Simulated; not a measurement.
# Ba3Si2ClN5, r2SCAN with spin-orbit coupling: a self-consistent calculation at fixed positions

Program: an electronic-structure code (development build), plane waves with its own PAW datasets. The cell is a crystal's, with a point defect. It was generated, and needn't be a real material.

## Input

Lengths are in Å, energies in eV and positions fractional. Keys for the starting density, mixing and convergence are left out.

```yaml
crystal:
  lattice:
    - [-0.015748, 4.114254, -0.004964]
    - [4.16222, -0.015748, 0.014683]
    - [2.030029, 2.06386, -12.238652]
  atoms:
    - { symbol: Ba, position: [0.492355, 0.529526, 0.984718] }
    - { symbol: Ba, position: [0.35547, 0.385228, 0.314322] }
    - { symbol: Ba, position: [0.654333, 0.666312, 0.679121] }
    - { symbol: Si, position: [0.153132, 0.116972, 0.824763] }
    - { symbol: Si, position: [0.886103, 0.935056, 0.160642] }
    - { symbol: Cl, position: [0.790613, 0.794594, 0.399412] }
    - { symbol: "N", position: [0.574598, 0.094044, 0.813737] }
    - { symbol: "N", position: [0.153419, 0.597637, 0.808358] }
    - { symbol: "N", position: [0.406585, 0.883811, 0.190762] }
    - { symbol: "N", position: [0.862124, 0.456063, 0.192716] }
    - { symbol: "N", position: [0.992046, 0.040963, 0.992391] }
kpoints:
  mp_grid: { grid: [5, 5, 2], shift: [0.5, 0.5, 0.0] }
magnetization:
  noncollinear: true
  spin_orbit: true
scf:
  occupations: { method: fermi_dirac, width: 0.1021 }
hamiltonian:
  pseudopotentials: { kind: paw_fr }
  xc: r2scan
basis:
  ecutwfc: 500
```

## Result

- Free energy: -22142.6711 eV per cell, -2012.9701 eV per atom (its zero depends on the PAW datasets)
- Energy extrapolated to zero smearing: -22142.5685 eV per cell
- Valence electrons: 70
- k-points at the start of the run: 26
- Spin: spinor wavefunctions, with every site's spin moment under 0.01 μB

Electrons near each atom are the smooth valence density's integral over a sphere (radii in Å: Ba 1.40, Si 1.40, Cl 1.28, N 1.02). The spheres may overlap, only waves up to 11 Å⁻¹ are summed, and the values aren't ionic charges.

| Atom | Electrons |
|---|---|
| Ba 1 | 7.39 |
| Ba 2 | 7.59 |
| Ba 3 | 7.51 |
| Si 4 | 4.00 |
| Si 5 | 3.51 |
| Cl 6 | 6.29 |
| N 7 | 4.89 |
| N 8 | 4.79 |
| N 9 | 4.74 |
| N 10 | 4.74 |
| N 11 | 4.68 |

Long-wave Fourier components of the smooth valence density, as its integral over the cell times exp(-iG·r), in electrons:

| h k l | d, Å | Re | Im |
|---|---|---|---|
| 0 0 1 | 12.243 | 12.0 | -2.96 |
| 0 0 2 | 6.122 | -12.7 | 7.40 |
| 0 1 0 | 4.108 | -4.66 | 7.07 |
| 0 1 1 | 4.098 | 0.05 | -3.31 |
| 0 0 3 | 4.081 | 2.56 | -2.29 |
| 1 0 1 | 4.059 | 0.14 | -5.91 |
| 1 0 0 | 4.056 | -6.15 | 3.92 |
| 0 1 -1 | 3.718 | 3.15 | -4.71 |
| 0 1 2 | 3.697 | 7.12 | 0.21 |
| 1 0 2 | 3.677 | 8.75 | 2.05 |
| 1 0 -1 | 3.670 | 1.08 | -2.70 |
| 0 1 -2 | 3.183 | 0.23 | -0.72 |
| 0 1 3 | 3.160 | -1.04 | -1.86 |
| 1 0 3 | 3.154 | 0.47 | 0.07 |

A later search on this cell and these settings reached a lower state, so the state above isn't the ground state.
